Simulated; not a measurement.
# O4K3HfAg4, r2SCAN: a self-consistent calculation at fixed positions

Program: an electronic-structure code (development build), plane waves with its own PAW datasets. The cell is a crystal's, with a point defect. It was generated, and needn't be a real material.

## Input

Lengths are in Å, energies in eV and positions fractional. Keys for the starting density, mixing and convergence are left out.

```yaml
crystal:
  lattice:
    - [-0.061501, 0.002638, 5.209804]
    - [4.864198, -4.860983, 2.546586]
    - [4.789256, 4.72454, -2.658421]
  atoms:
    - { symbol: O, position: [0.981928, 0.308649, 0.284167] }
    - { symbol: O, position: [0.291322, 0.704057, 0.295393] }
    - { symbol: O, position: [0.970463, 0.710912, 0.697899] }
    - { symbol: O, position: [0.677906, 0.302428, 0.6955] }
    - { symbol: K, position: [0.509663, 0.654858, 0.684127] }
    - { symbol: Hf, position: [0.173945, 0.322697, 0.696549] }
    - { symbol: K, position: [0.493514, 0.305442, 0.299245] }
    - { symbol: K, position: [0.804353, 0.69768, 0.326836] }
    - { symbol: Ag, position: [0.103498, 0.014499, 0.294303] }
    - { symbol: Ag, position: [0.16932, 0.72548, 0.022055] }
    - { symbol: Ag, position: [0.851943, 0.987388, 0.707278] }
    - { symbol: Ag, position: [0.846037, 0.298656, 0.994185] }
kpoints:
  mp_grid: { grid: [4, 3, 3], shift: [0.0, 0.0, 0.5] }
magnetization:
  spin_polarized: false
scf:
  occupations: { method: fermi_dirac }
  lower_state_search: "off"
hamiltonian:
  pseudopotentials: { kind: paw }
  xc: r2scan
total_charge: -2
basis:
  ecutwfc: 500
```

## Result

- Free energy: -53025.3839 eV per cell, -4418.7820 eV per atom (its zero depends on the PAW datasets)
- Energy extrapolated to zero smearing: -53025.2696 eV per cell
- Valence electrons: 155
- k-points at the start of the run: 19
- Spin: not polarised

Electrons near each atom are the smooth valence density's integral over a sphere (radii in Å: O 0.95, K 1.40, Hf 1.40, Ag 1.40). The spheres may overlap, only waves up to 11 Å⁻¹ are summed, and the values aren't ionic charges.

| Atom | Electrons |
|---|---|
| O 1 | 5.71 |
| O 2 | 5.76 |
| O 3 | 5.71 |
| O 4 | 5.67 |
| K 5 | 8.01 |
| Hf 6 | 23.69 |
| K 7 | 7.97 |
| K 8 | 7.99 |
| Ag 9 | 18.28 |
| Ag 10 | 18.54 |
| Ag 11 | 18.39 |
| Ag 12 | 18.48 |

Long-wave Fourier components of the smooth valence density, as its integral over the cell times exp(-iG·r), in electrons:

| h k l | d, Å | Re | Im |
|---|---|---|---|
| 0 1 0 | 6.899 | -0.10 | -14.1 |
| 0 0 1 | 6.706 | 1.77 | 13.1 |
| 0 1 1 | 4.824 | 5.16 | -4.47 |
| 0 1 -1 | 4.793 | -20.3 | 10.4 |
| 1 0 -1 | 4.629 | 20.0 | -1.54 |
| 1 0 0 | 4.578 | 43.9 | -9.18 |
| 1 1 -1 | 4.576 | 41.8 | 14.9 |
| 1 1 0 | 4.539 | 26.5 | 0.67 |
| 0 2 0 | 3.449 | -35.2 | 14.4 |
| 1 -1 -1 | 3.379 | -6.68 | -13.1 |
| 1 -1 0 | 3.353 | 5.71 | 11.5 |
| 0 0 2 | 3.353 | -38.1 | -11.6 |
| 1 0 -2 | 3.332 | -4.34 | 9.38 |
| 1 2 -1 | 3.317 | 4.14 | -1.94 |

This state isn't known to be the ground state.
